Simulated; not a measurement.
# Cd4Pd4Eu4, r2SCAN: a self-consistent calculation at fixed positions

Program: an electronic-structure code (development build), plane waves with its own PAW datasets. The cell is a known structure type with other elements put in, at an estimated volume. It was generated, and needn't be a real material.

## Input

Lengths are in Å, energies in eV and positions fractional. Keys for the starting density, mixing and convergence are left out.

```yaml
crystal:
  lattice:
    - [7.51815706, 0.0, 0.0]
    - [0.0, 4.48570804, 0.0]
    - [0.0, 0.0, 8.74662766]
  atoms:
    - { symbol: Cd, position: [0.1453, 0.25, 0.062] }
    - { symbol: Cd, position: [0.3547, 0.75, 0.562] }
    - { symbol: Cd, position: [0.6453, 0.25, 0.438] }
    - { symbol: Cd, position: [0.8547, 0.75, 0.938] }
    - { symbol: Pd, position: [0.26111, 0.25, 0.37497] }
    - { symbol: Pd, position: [0.23889, 0.75, 0.87497] }
    - { symbol: Pd, position: [0.76111, 0.25, 0.12503] }
    - { symbol: Pd, position: [0.73889, 0.75, 0.62503] }
    - { symbol: Eu, position: [0.03654, 0.25, 0.68344] }
    - { symbol: Eu, position: [0.46346, 0.75, 0.18344] }
    - { symbol: Eu, position: [0.53654, 0.25, 0.81656] }
    - { symbol: Eu, position: [0.96346, 0.75, 0.31656] }
kpoints:
  mp_grid: { grid: [3, 4, 2], shift: [0.0, 0.5, 0.5] }
magnetization:
  spin_polarized: false
scf:
  occupations: { method: gaussian, width: 0.121 }
  lower_state_search: standard
hamiltonian:
  pseudopotentials: { kind: paw }
  xc: r2scan
basis:
  ecutwfc: 500
```

## Result

- Free energy: -96114.2911 eV per cell, -8009.5243 eV per atom (its zero depends on the PAW datasets)
- Energy extrapolated to zero smearing: -96114.1928 eV per cell
- Valence electrons: 220
- k-points at the start of the run: 4
- Spin: not polarised

Electrons near each atom are the smooth valence density's integral over a sphere (radii in Å: Cd 1.40, Pd 1.40, Eu 1.40). The spheres may overlap, only waves up to 11 Å⁻¹ are summed, and the values aren't ionic charges.

| Atom | Electrons |
|---|---|
| Cd 1 | 18.78 |
| Cd 2 | 18.78 |
| Cd 3 | 18.78 |
| Cd 4 | 18.78 |
| Pd 5 | 17.27 |
| Pd 6 | 17.27 |
| Pd 7 | 17.27 |
| Pd 8 | 17.27 |
| Eu 9 | 14.64 |
| Eu 10 | 14.64 |
| Eu 11 | 14.64 |
| Eu 12 | 14.64 |

Long-wave Fourier components of the smooth valence density, as its integral over the cell times exp(-iG·r), in electrons:

| h k l | d, Å | Re | Im |
|---|---|---|---|
| 1 0 1 | 5.701 | 21.0 | 0.00 |
| 1 0 -1 | 5.701 | 21.0 | 0.00 |
| 0 0 2 | 4.373 | 13.0 | 0.00 |
| 0 1 1 | 3.991 | -20.5 | 0.00 |
| 0 1 -1 | 3.991 | 20.5 | 0.00 |
| 1 0 2 | 3.780 | 12.6 | 0.00 |
| 1 0 -2 | 3.780 | -12.6 | 0.00 |
| 2 0 0 | 3.759 | -28.7 | 0.00 |
| 1 1 1 | 3.525 | -2.55 | 0.00 |
| 1 1 -1 | 3.525 | -2.55 | 0.00 |
| 1 -1 1 | 3.525 | 2.55 | 0.00 |
| 1 -1 -1 | 3.525 | 2.55 | 0.00 |
| 2 0 1 | 3.454 | 0.84 | 0.00 |
| 2 0 -1 | 3.454 | -0.84 | 0.00 |

This state isn't known to be the ground state.
